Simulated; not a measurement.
# Tb4N4, PBE: a self-consistent calculation at fixed positions

Program: an electronic-structure code (development build), plane waves with its own PAW datasets. The cell is strained, with displaced atoms. It was generated, and needn't be a real material.

## Input

Lengths are in Å, energies in eV and positions fractional. Keys for the starting density, mixing and convergence are left out.

```yaml
crystal:
  lattice:
    - [-2.432399, -0.001848, 2.436319]
    - [2.429534, -4.865064, 2.437151]
    - [2.43539, 4.867223, 2.435612]
  atoms:
    - { symbol: Tb, position: [0.093672, 0.009793, 0.006325] }
    - { symbol: Tb, position: [0.001772, 0.487626, 0.502387] }
    - { symbol: Tb, position: [0.477677, 0.011022, 0.512469] }
    - { symbol: Tb, position: [0.497951, 0.481715, 0.027096] }
    - { symbol: "N", position: [0.963112, 0.276273, 0.782149] }
    - { symbol: "N", position: [0.886156, 0.719699, 0.22229] }
    - { symbol: "N", position: [0.510851, 0.223605, 0.237952] }
    - { symbol: "N", position: [0.589546, 0.773278, 0.767423] }
kpoints:
  mp_grid: { grid: [5, 3, 3], shift: [0.0, 0.0, 0.0] }
magnetization:
  spin_polarized: false
scf:
  occupations: { method: fermi_dirac }
  lower_state_search: "off"
hamiltonian:
  pseudopotentials: { kind: paw }
  xc: pbe
basis:
  ecutwfc: 420
```

## Result

- Free energy: -41300.2193 eV per cell, -5162.5274 eV per atom (its zero depends on the PAW datasets)
- Energy extrapolated to zero smearing: -41298.8851 eV per cell
- Valence electrons: 96
- k-points at the start of the run: 23
- Spin: not polarised

Electrons near each atom are the smooth valence density's integral over a sphere (radii in Å: Tb 1.40, N 1.02). The spheres may overlap, only waves up to 11 Å⁻¹ are summed, and the values aren't ionic charges.

| Atom | Electrons |
|---|---|
| Tb 1 | 17.20 |
| Tb 2 | 17.01 |
| Tb 3 | 17.01 |
| Tb 4 | 17.36 |
| N 5 | 4.83 |
| N 6 | 4.83 |
| N 7 | 4.92 |
| N 8 | 4.75 |

Long-wave Fourier components of the smooth valence density, as its integral over the cell times exp(-iG·r), in electrons:

| h k l | d, Å | Re | Im |
|---|---|---|---|
| 0 0 1 | 5.623 | 2.44 | -1.89 |
| 0 1 0 | 5.619 | -0.13 | -5.22 |
| 0 1 -1 | 4.866 | 0.54 | -3.38 |
| 0 1 1 | 3.443 | -0.23 | 2.15 |
| 1 0 0 | 3.443 | -2.51 | -3.42 |
| 1 1 0 | 2.938 | -7.56 | -7.55 |
| 1 0 1 | 2.937 | -1.66 | -1.88 |
| 0 1 -2 | 2.935 | 0.03 | -5.10 |
| 1 0 -1 | 2.935 | -1.06 | -6.15 |
| 0 2 -1 | 2.934 | 1.94 | 2.36 |
| 1 -1 0 | 2.933 | -0.33 | -8.30 |
| 1 1 -1 | 2.812 | 30.0 | -1.84 |
| 0 0 2 | 2.811 | 30.8 | -6.24 |
| 0 2 0 | 2.810 | 31.1 | 1.05 |

This state isn't known to be the ground state.
